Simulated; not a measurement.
# Pd3S8P2, PBE: a self-consistent calculation at fixed positions

Program: an electronic-structure code (development build), plane waves with its own PAW datasets. The cell is disordered. It was generated, and needn't be a real material.

## Input

Lengths are in Å, energies in eV and positions fractional. Keys for the starting density, mixing and convergence are left out.

```yaml
crystal:
  lattice:
    - [5.183645, -1.147538, 0.188186]
    - [0.446502, 7.369635, 0.595715]
    - [0.527759, -1.214904, 7.970781]
  atoms:
    - { symbol: Pd, position: [0.370074, 0.832823, 0.579462] }
    - { symbol: Pd, position: [0.635921, 0.081761, 0.17961] }
    - { symbol: Pd, position: [0.947585, 0.551198, 0.396828] }
    - { symbol: S, position: [0.615665, 0.223133, 0.542325] }
    - { symbol: S, position: [0.207944, 0.385693, 0.08087] }
    - { symbol: S, position: [0.086571, 0.163364, 0.624853] }
    - { symbol: S, position: [0.810249, 0.784768, 0.769295] }
    - { symbol: S, position: [0.182389, 0.783128, 0.982555] }
    - { symbol: S, position: [0.530882, 0.669898, 0.223733] }
    - { symbol: P, position: [0.373304, 0.48062, 0.750803] }
    - { symbol: P, position: [0.839074, 0.409501, 0.843847] }
    - { symbol: S, position: [0.407348, 0.122536, 0.86248] }
    - { symbol: S, position: [0.081218, 0.94668, 0.306711] }
kpoints:
  mp_grid: { grid: [4, 3, 3], shift: [0.0, 0.0, 0.5] }
magnetization:
  spin_polarized: false
scf:
  occupations: { method: fermi_dirac }
  lower_state_search: "off"
hamiltonian:
  pseudopotentials: { kind: paw }
  xc: pbe
total_charge: -1
basis:
  ecutwfc: 420
```

## Result

- Free energy: -29627.3114 eV per cell, -2279.0240 eV per atom (its zero depends on the PAW datasets)
- Energy extrapolated to zero smearing: -29627.0843 eV per cell
- Valence electrons: 113
- k-points at the start of the run: 19
- Spin: not polarised

Electrons near each atom are the smooth valence density's integral over a sphere (radii in Å: Pd 1.40, S 1.32, P 1.39). The spheres may overlap, only waves up to 11 Å⁻¹ are summed, and the values aren't ionic charges.

| Atom | Electrons |
|---|---|
| Pd 1 | 16.84 |
| Pd 2 | 16.80 |
| Pd 3 | 16.81 |
| S 4 | 4.96 |
| S 5 | 4.91 |
| S 6 | 4.94 |
| S 7 | 4.91 |
| S 8 | 4.86 |
| S 9 | 4.88 |
| P 10 | 3.90 |
| P 11 | 3.85 |
| S 12 | 4.94 |
| S 13 | 4.89 |

Long-wave Fourier components of the smooth valence density, as its integral over the cell times exp(-iG·r), in electrons:

| h k l | d, Å | Re | Im |
|---|---|---|---|
| 0 0 1 | 8.001 | -14.4 | -7.34 |
| 0 1 0 | 7.311 | 7.37 | 8.68 |
| 0 1 -1 | 5.529 | 7.99 | -12.2 |
| 0 1 1 | 5.275 | 1.90 | -12.7 |
| 1 0 0 | 5.210 | -5.70 | -1.50 |
| 1 0 1 | 4.634 | 7.71 | -1.14 |
| 1 -1 0 | 4.570 | -32.6 | -3.97 |
| 1 -1 1 | 4.226 | 14.1 | 17.3 |
| 1 0 -1 | 4.140 | -19.8 | 7.58 |
| 0 0 2 | 4.001 | -2.99 | -8.65 |
| 1 1 0 | 3.977 | -10.5 | 0.54 |
| 1 -1 -1 | 3.753 | 10.5 | -4.70 |
| 1 1 1 | 3.662 | 15.8 | 24.3 |
| 0 2 0 | 3.656 | 4.54 | -7.27 |

This state isn't known to be the ground state.
